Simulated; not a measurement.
# Hg8Au2Li2, r2SCAN: a self-consistent calculation at fixed positions

Program: an electronic-structure code (development build), plane waves with its own PAW datasets. The cell is a known structure type with other elements put in, at an estimated volume, with no exact symmetry. It was generated, and needn't be a real material.

## Input

Lengths are in Å, energies in eV and positions fractional. Keys for the starting density, mixing and convergence are left out.

```yaml
crystal:
  lattice:
    - [10.17136118, 0.00416539, 5.32186708]
    - [0.02016183, 3.89986547, -0.03500556]
    - [-3.41295977, -0.06607748, 5.51999518]
  atoms:
    - { symbol: Hg, position: [0.124063, 0.987173, 0.301975] }
    - { symbol: Hg, position: [0.367222, 0.508106, 0.182105] }
    - { symbol: Hg, position: [0.901782, 0.996693, 0.701386] }
    - { symbol: Hg, position: [0.611212, 0.559798, 0.793149] }
    - { symbol: Au, position: [0.000847, 0.992087, 0.993824] }
    - { symbol: Au, position: [0.499301, 0.499824, 0.497233] }
    - { symbol: Hg, position: [0.149322, 0.332126, 0.823866] }
    - { symbol: Hg, position: [0.384595, 0.870993, 0.668307] }
    - { symbol: Hg, position: [0.867095, 0.670407, 0.170659] }
    - { symbol: Hg, position: [0.627796, 0.189646, 0.343385] }
    - { symbol: Li, position: [0.004247, 0.535703, 0.47708] }
    - { symbol: Li, position: [0.521651, 0.063286, 0.992351] }
kpoints:
  mp_grid: { grid: [2, 5, 3], shift: [0.5, 0.0, 0.0] }
magnetization:
  spin_polarized: false
scf:
  occupations: { method: fermi_dirac }
  lower_state_search: "off"
hamiltonian:
  pseudopotentials: { kind: paw }
  xc: r2scan
basis:
  ecutwfc: 500
```

## Result

- Free energy: -137349.4618 eV per cell, -11445.7885 eV per atom (its zero depends on the PAW datasets)
- Energy extrapolated to zero smearing: -137349.3945 eV per cell
- Valence electrons: 204
- k-points at the start of the run: 15
- Spin: not polarised

Electrons near each atom are the smooth valence density's integral over a sphere (radii in Å: Hg 1.40, Au 1.40, Li 1.40). The spheres may overlap, only waves up to 11 Å⁻¹ are summed, and the values aren't ionic charges.

| Atom | Electrons |
|---|---|
| Hg 1 | 18.74 |
| Hg 2 | 18.65 |
| Hg 3 | 19.04 |
| Hg 4 | 18.92 |
| Au 5 | 18.78 |
| Au 6 | 18.94 |
| Hg 7 | 18.62 |
| Hg 8 | 18.83 |
| Hg 9 | 18.73 |
| Hg 10 | 18.93 |
| Li 11 | 2.81 |
| Li 12 | 2.82 |

Long-wave Fourier components of the smooth valence density, as its integral over the cell times exp(-iG·r), in electrons:

| h k l | d, Å | Re | Im |
|---|---|---|---|
| 1 0 0 | 11.450 | -1.73 | -4.32 |
| 0 0 1 | 6.472 | -1.00 | 2.13 |
| 1 0 -1 | 5.816 | 34.0 | -0.16 |
| 2 0 0 | 5.725 | 39.4 | -1.00 |
| 1 0 1 | 5.469 | 35.0 | -4.61 |
| 2 0 -1 | 4.449 | -5.80 | -4.27 |
| 2 0 1 | 4.143 | -4.35 | 11.8 |
| 0 1 0 | 3.899 | 2.13 | 5.18 |
| 3 0 0 | 3.817 | -1.39 | 9.55 |
| 1 -1 0 | 3.692 | 50.7 | -2.58 |
| 1 1 0 | 3.690 | 40.5 | -0.53 |
| 3 0 -1 | 3.396 | 24.7 | 3.57 |
| 0 1 -1 | 3.371 | -0.40 | -1.89 |
| 0 1 1 | 3.310 | -3.11 | 8.23 |

This state isn't known to be the ground state.
